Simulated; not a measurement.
# Ta, r2SCAN: a self-consistent calculation at fixed positions

Program: an electronic-structure code (development build), plane waves with its own PAW datasets. The system is an isolated atom, molecule or cluster in a periodic box.

## Input

Lengths are in Å, energies in eV and positions fractional. Keys for the starting density, mixing and convergence are left out.

```yaml
crystal:
  lattice:
    - [8.662169, 0.0, 0.0]
    - [0.0, 8.912837, 0.0]
    - [0.0, 0.0, 8.407619]
  atoms:
    - { symbol: Ta, position: [0.5, 0.5, 0.5], spin: 3.0 }
kpoints:
  mp_grid: { grid: [1, 1, 1], shift: [0.0, 0.0, 0.0] }
magnetization:
  spin_polarized: true
scf:
  occupations: { method: fermi_dirac }
hamiltonian:
  pseudopotentials: { kind: paw }
  xc: r2scan
basis:
  ecutwfc: 500
```

## Result

- Free energy: -9936.4084 eV per cell, -9936.4084 eV per atom (its zero depends on the PAW datasets)
- Energy extrapolated to zero smearing: -9936.4067 eV per cell
- Valence electrons: 13
- k-points at the start of the run: 1 (the crystal's symmetry wasn't imposed)
- Spin: collinear
- Total spin moment of the cell: about 3.0 μB

Electrons near each atom are the smooth valence density's integral over a sphere (radii in Å: Ta 1.40). The spheres may overlap, only waves up to 11 Å⁻¹ are summed, and the values aren't ionic charges. The spin moments are the program's own, from other spheres that don't overlap.

| Atom | Electrons | Spin moment, μB |
|---|---|---|
| Ta 1 | 10.73 | 3.01 |

Long-wave Fourier components of the smooth valence density, as its integral over the cell times exp(-iG·r), in electrons:

| h k l | d, Å | Re | Im |
|---|---|---|---|
| 0 1 0 | 8.913 | -11.8 | 0.00 |
| 1 0 0 | 8.662 | -11.7 | 0.00 |
| 0 0 1 | 8.408 | -11.6 | 0.00 |
| 1 1 0 | 6.212 | 10.7 | 0.00 |
| 1 -1 0 | 6.212 | 10.7 | 0.00 |
| 0 1 1 | 6.116 | 10.6 | 0.00 |
| 0 1 -1 | 6.116 | 10.6 | 0.00 |
| 1 0 1 | 6.033 | 10.5 | 0.00 |
| 1 0 -1 | 6.033 | 10.6 | 0.00 |
| 1 1 1 | 4.996 | -9.73 | 0.00 |
| 1 1 -1 | 4.996 | -9.69 | 0.00 |
| 1 -1 1 | 4.996 | -9.71 | 0.00 |
| 1 -1 -1 | 4.996 | -9.70 | 0.00 |
| 0 2 0 | 4.456 | 9.13 | 0.00 |

This state isn't known to be the ground state.
